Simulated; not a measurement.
# TeCu2Na2O6, PBE +U: a self-consistent calculation at fixed positions

Program: an electronic-structure code (development build), plane waves with its own PAW datasets. The cell is strained, with displaced atoms. It was generated, and needn't be a real material.

## Input

Lengths are in Å, energies in eV and positions fractional. Keys for the starting density, mixing and convergence are left out.

```yaml
crystal:
  lattice:
    - [2.78191, 4.273937, -0.001642]
    - [2.83724, -4.31033, -0.004266]
    - [2.359843, -0.016891, -5.367208]
  atoms:
    - { symbol: Te, position: [0.000178, 0.013621, 0.976999] }
    - { symbol: Cu, position: [0.605803, 0.324277, 0.000408] }
    - { symbol: Cu, position: [0.334577, 0.64762, 0.00376] }
    - { symbol: Na, position: [0.170065, 0.804652, 0.51731] }
    - { symbol: Na, position: [0.812523, 0.169062, 0.50154] }
    - { symbol: O, position: [0.348596, 0.023482, 0.797703] }
    - { symbol: O, position: [0.965251, 0.63338, 0.229101] }
    - { symbol: O, position: [0.640416, 0.965634, 0.219518] }
    - { symbol: O, position: [0.042605, 0.385669, 0.7649] }
    - { symbol: O, position: [0.771352, 0.784348, 0.817691] }
    - { symbol: O, position: [0.225639, 0.237278, 0.159114] }
kpoints:
  mp_grid: { grid: [4, 4, 4], shift: [0.5, 0.5, 0.0] }
magnetization:
  spin_polarized: true
scf:
  occupations: { method: fermi_dirac }
hamiltonian:
  pseudopotentials: { kind: paw }
  xc: pbe
  hubbard:
    projectors: all-electron-ortho-atomic
    sites: [{ species: Cu, l: d, u_eff: 5.29 }]
basis:
  ecutwfc: 420
```

## Result

- Free energy: -26601.6654 eV per cell, -2418.3332 eV per atom (its zero depends on the PAW datasets)
- Energy extrapolated to zero smearing: -26601.6645 eV per cell
- Valence electrons: 108
- k-points at the start of the run: 32
- Spin: collinear
- Total spin moment of the cell: about 0.0 μB

Electrons near each atom are the smooth valence density's integral over a sphere (radii in Å: Te 1.40, Cu 1.40, Na 1.40, O 0.95). The spheres may overlap, only waves up to 11 Å⁻¹ are summed, and the values aren't ionic charges. The spin moments are the program's own, from other spheres that don't overlap.

| Atom | Electrons | Spin moment, μB |
|---|---|---|
| Te 1 | 15.43 | 0.00 |
| Cu 2 | 18.99 | 0.57 |
| Cu 3 | 19.02 | -0.58 |
| Na 4 | 8.65 | 0.00 |
| Na 5 | 8.58 | 0.00 |
| O 6 | 5.81 | -0.05 |
| O 7 | 5.63 | -0.14 |
| O 8 | 5.69 | 0.10 |
| O 9 | 5.71 | 0.07 |
| O 10 | 5.81 | 0.00 |
| O 11 | 5.84 | 0.02 |

Long-wave Fourier components of the smooth valence density, as its integral over the cell times exp(-iG·r), in electrons:

| h k l | d, Å | Re | Im |
|---|---|---|---|
| 0 0 1 | 5.365 | 40.4 | 2.53 |
| 0 1 0 | 4.433 | 5.11 | -1.25 |
| 1 0 0 | 4.388 | 2.43 | -4.10 |
| 1 -1 0 | 4.292 | -7.54 | 0.94 |
| 0 1 1 | 4.213 | -9.61 | -1.14 |
| 1 0 1 | 4.172 | -13.9 | -2.92 |
| 1 -1 -1 | 3.352 | 12.0 | -1.74 |
| 1 -1 1 | 3.350 | 13.6 | 0.54 |
| 0 1 -1 | 2.950 | -9.43 | -4.89 |
| 1 0 -1 | 2.937 | -16.7 | -6.98 |
| 1 1 1 | 2.800 | 23.6 | 6.32 |
| 0 1 2 | 2.760 | -6.50 | 0.34 |
| 1 0 2 | 2.748 | -13.4 | -2.71 |
| 0 0 2 | 2.682 | 28.1 | -0.02 |

This state isn't known to be the ground state.
